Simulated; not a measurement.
# In2N2Sc6, BLYP: a self-consistent calculation at fixed positions

Program: an electronic-structure code (development build), plane waves with its own PAW datasets. The cell is disordered. It was generated, and needn't be a real material.

## Input

Lengths are in Å, energies in eV and positions fractional. Keys for the starting density, mixing and convergence are left out.

```yaml
crystal:
  lattice:
    - [5.746016, -0.26517, 0.44671]
    - [0.799202, 5.801528, 0.121419]
    - [0.119506, 1.496133, 5.967613]
  atoms:
    - { symbol: In, position: [0.295891, 0.64241, 0.839638] }
    - { symbol: In, position: [0.612468, 0.831926, 0.521485] }
    - { symbol: "N", position: [0.856854, 0.712325, 0.794558] }
    - { symbol: "N", position: [0.56658, 0.530497, 0.377778] }
    - { symbol: Sc, position: [0.400814, 0.187128, 0.744364] }
    - { symbol: Sc, position: [0.446304, 0.243441, 0.206315] }
    - { symbol: Sc, position: [0.06254, 0.995249, 0.5096] }
    - { symbol: Sc, position: [0.961885, 0.869963, 0.089154] }
    - { symbol: Sc, position: [0.997559, 0.496722, 0.525123] }
    - { symbol: Sc, position: [0.940215, 0.370032, 0.094317] }
kpoints:
  mp_grid: { grid: [3, 3, 3], shift: [0.5, 0.5, 0.5] }
magnetization:
  spin_polarized: false
scf:
  occupations: { method: fermi_dirac }
  lower_state_search: "off"
hamiltonian:
  pseudopotentials: { kind: paw }
  xc: blyp
basis:
  ecutwfc: 420
```

## Result

- Free energy: -24847.6366 eV per cell, -2484.7637 eV per atom (its zero depends on the PAW datasets)
- Energy extrapolated to zero smearing: -24847.4553 eV per cell
- Valence electrons: 102
- k-points at the start of the run: 14
- Spin: not polarised

Electrons near each atom are the smooth valence density's integral over a sphere (radii in Å: In 1.40, N 1.02, Sc 1.40). The spheres may overlap, only waves up to 11 Å⁻¹ are summed, and the values aren't ionic charges.

| Atom | Electrons |
|---|---|
| In 1 | 11.81 |
| In 2 | 11.85 |
| N 3 | 4.74 |
| N 4 | 4.56 |
| Sc 5 | 9.56 |
| Sc 6 | 9.62 |
| Sc 7 | 9.78 |
| Sc 8 | 9.61 |
| Sc 9 | 9.67 |
| Sc 10 | 9.67 |

Long-wave Fourier components of the smooth valence density, as its integral over the cell times exp(-iG·r), in electrons:

| h k l | d, Å | Re | Im |
|---|---|---|---|
| 0 0 1 | 5.925 | -7.75 | 4.23 |
| 1 0 0 | 5.734 | 6.32 | -4.38 |
| 0 1 0 | 5.636 | -3.07 | 5.75 |
| 0 1 1 | 4.739 | -17.6 | -6.38 |
| 1 0 1 | 4.253 | 15.0 | -8.99 |
| 1 1 0 | 4.174 | -9.76 | 7.61 |
| 1 0 -1 | 3.999 | -4.80 | -1.10 |
| 1 -1 0 | 3.881 | 5.97 | -6.25 |
| 1 1 1 | 3.869 | 7.35 | 6.76 |
| 0 1 -1 | 3.641 | 5.60 | -4.74 |
| 1 -1 -1 | 3.470 | -1.01 | 0.79 |
| 1 1 -1 | 3.087 | 11.5 | 14.0 |
| 1 -1 1 | 3.061 | -8.92 | -8.19 |
| 0 0 2 | 2.962 | 6.91 | -7.71 |

This state isn't known to be the ground state.
